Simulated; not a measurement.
# PtBe2Cl6, r2SCAN: a self-consistent calculation at fixed positions

Program: an electronic-structure code (development build), plane waves with its own PAW datasets. The cell is a known structure type with other elements put in, then strained and with its atoms displaced. It was generated, and needn't be a real material.

## Input

Lengths are in Å, energies in eV and positions fractional. Keys for the starting density, mixing and convergence are left out.

```yaml
crystal:
  lattice:
    - [0.185004, 4.50044, 4.351039]
    - [4.471815, -0.075613, 4.611657]
    - [4.414775, 4.704017, -0.018573]
  atoms:
    - { symbol: Pt, position: [0.984555, 0.984696, 0.03135] }
    - { symbol: Be, position: [0.292907, 0.246485, 0.235215] }
    - { symbol: Be, position: [0.755617, 0.738858, 0.746422] }
    - { symbol: Cl, position: [0.765074, 0.253123, 0.223797] }
    - { symbol: Cl, position: [0.264446, 0.746649, 0.211087] }
    - { symbol: Cl, position: [0.229591, 0.753175, 0.762799] }
    - { symbol: Cl, position: [0.74572, 0.252634, 0.772577] }
    - { symbol: Cl, position: [0.232053, 0.265919, 0.739542] }
    - { symbol: Cl, position: [0.757878, 0.757577, 0.226753] }
kpoints:
  mp_grid: { grid: [4, 4, 4], shift: [0.5, 0.5, 0.0] }
magnetization:
  spin_polarized: false
scf:
  occupations: { method: fermi_dirac, width: 0.0102 }
  lower_state_search: "off"
hamiltonian:
  pseudopotentials: { kind: paw }
  xc: r2scan
basis:
  ecutwfc: 500
```

## Result

- Free energy: -19221.4662 eV per cell, -2135.7185 eV per atom (its zero depends on the PAW datasets)
- Energy extrapolated to zero smearing: -19221.4654 eV per cell
- Valence electrons: 64
- k-points at the start of the run: 32
- Spin: not polarised

Electrons near each atom are the smooth valence density's integral over a sphere (radii in Å: Pt 1.40, Be 1.31, Cl 1.28). The spheres may overlap, only waves up to 11 Å⁻¹ are summed, and the values aren't ionic charges.

| Atom | Electrons |
|---|---|
| Pt 1 | 18.11 |
| Be 2 | 0.88 |
| Be 3 | 0.88 |
| Cl 4 | 6.59 |
| Cl 5 | 6.39 |
| Cl 6 | 6.38 |
| Cl 7 | 6.25 |
| Cl 8 | 6.23 |
| Cl 9 | 6.53 |

Long-wave Fourier components of the smooth valence density, as its integral over the cell times exp(-iG·r), in electrons:

| h k l | d, Å | Re | Im |
|---|---|---|---|
| 0 1 0 | 5.331 | 14.4 | 1.39 |
| 0 0 1 | 5.232 | 18.5 | -2.56 |
| 1 1 1 | 5.223 | 17.1 | -0.02 |
| 1 0 0 | 4.934 | 15.7 | 1.47 |
| 1 0 1 | 4.632 | 22.7 | 0.56 |
| 1 1 0 | 4.479 | 22.1 | 2.99 |
| 0 1 1 | 4.344 | 21.7 | -0.95 |
| 0 1 -1 | 3.325 | 4.14 | 4.72 |
| 1 1 2 | 3.219 | 4.61 | -2.14 |
| 1 2 1 | 3.210 | 4.08 | 1.18 |
| 2 1 1 | 3.124 | 4.28 | 0.70 |
| 1 -1 0 | 3.121 | 4.20 | 0.62 |
| 1 0 -1 | 3.035 | 3.69 | 3.20 |
| 1 0 2 | 2.826 | 8.49 | -3.02 |

This state isn't known to be the ground state.
